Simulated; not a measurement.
# Ca2Sn2Si2O10, a composed functional: a self-consistent calculation at fixed positions

Program: an electronic-structure code (development build), plane waves with its own PAW datasets. The cell matches entry 9006652 of the Crystallography Open Database, at 1.045 times its volume per atom.

## Input

Lengths are in Å, energies in eV and positions fractional. Keys for the starting density, mixing and convergence are left out.

```yaml
crystal:
  lattice:
    - [-7.26528841, 0.0, 0.0]
    - [-1.34111542, -4.51391557, 3.10806197]
    - [-1.34111542, 4.51391557, 3.10806197]
  atoms:
    - { symbol: Ca, position: [0.75, 0.8372, 0.1628] }
    - { symbol: Ca, position: [0.25, 0.1628, 0.8372] }
    - { symbol: Sn, position: [0.5, 0.5, 0.5] }
    - { symbol: Sn, position: [0.0, 0.5, 0.5] }
    - { symbol: Si, position: [0.25, 0.8184, 0.1816] }
    - { symbol: Si, position: [0.75, 0.1816, 0.8184] }
    - { symbol: O, position: [0.25, 0.4134, 0.5866] }
    - { symbol: O, position: [0.75, 0.5866, 0.4134] }
    - { symbol: O, position: [0.0873, 0.10717, 0.24363] }
    - { symbol: O, position: [0.4127, 0.75637, 0.89283] }
    - { symbol: O, position: [0.9127, 0.89283, 0.75637] }
    - { symbol: O, position: [0.5873, 0.24363, 0.10717] }
    - { symbol: O, position: [0.6281, 0.17821, 0.60239] }
    - { symbol: O, position: [0.8719, 0.39761, 0.82179] }
    - { symbol: O, position: [0.3719, 0.82179, 0.39761] }
    - { symbol: O, position: [0.1281, 0.60239, 0.17821] }
kpoints:
  mp_grid: { grid: [3, 4, 4], shift: [0.0, 0.0, 0.0] }
magnetization:
  spin_polarized: false
scf:
  occupations: { method: fermi_dirac }
  lower_state_search: "off"
hamiltonian:
  pseudopotentials: { kind: paw }
  xc: { exchange: rpw86, correlation: lyp }
basis:
  ecutwfc: 420
```

## Result

- Free energy: -22865.8384 eV per cell, -1429.1149 eV per atom (its zero depends on the PAW datasets)
- Energy extrapolated to zero smearing: -22865.8384 eV per cell
- Valence electrons: 116
- k-points at the start of the run: 17
- Spin: not polarised

Electrons near each atom are the smooth valence density's integral over a sphere (radii in Å: Ca 1.40, Sn 1.40, Si 1.40, O 0.95). The spheres may overlap, only waves up to 11 Å⁻¹ are summed, and the values aren't ionic charges.

| Atom | Electrons |
|---|---|
| Ca 1 | 8.47 |
| Ca 2 | 8.47 |
| Sn 3 | 12.65 |
| Sn 4 | 12.65 |
| Si 5 | 6.66 |
| Si 6 | 6.66 |
| O 7 | 5.81 |
| O 8 | 5.81 |
| O 9 | 5.84 |
| O 10 | 5.84 |
| O 11 | 5.84 |
| O 12 | 5.84 |
| O 13 | 5.83 |
| O 14 | 5.83 |
| O 15 | 5.83 |
| O 16 | 5.83 |

Long-wave Fourier components of the smooth valence density, as its integral over the cell times exp(-iG·r), in electrons:

| h k l | d, Å | Re | Im |
|---|---|---|---|
| 0 1 0 | 5.120 | -16.4 | 0.00 |
| 0 0 1 | 5.120 | -16.4 | 0.00 |
| 1 0 1 | 4.908 | 3.12 | 0.00 |
| 1 1 0 | 4.908 | -3.12 | 0.00 |
| 0 1 -1 | 4.514 | 11.5 | 0.00 |
| 1 1 -1 | 3.739 | 0.99 | 0.00 |
| 1 -1 1 | 3.739 | -0.99 | 0.00 |
| 1 0 -1 | 3.542 | 1.37 | 0.00 |
| 1 -1 0 | 3.542 | -1.37 | 0.00 |
| 2 0 1 | 3.337 | -29.4 | 0.00 |
| 2 1 0 | 3.337 | -29.4 | 0.00 |
| 2 0 0 | 3.335 | 1.04 | 0.00 |
| 0 1 1 | 3.108 | 31.9 | 0.00 |
| 2 1 1 | 2.924 | -6.34 | 0.00 |

This state isn't known to be the ground state.
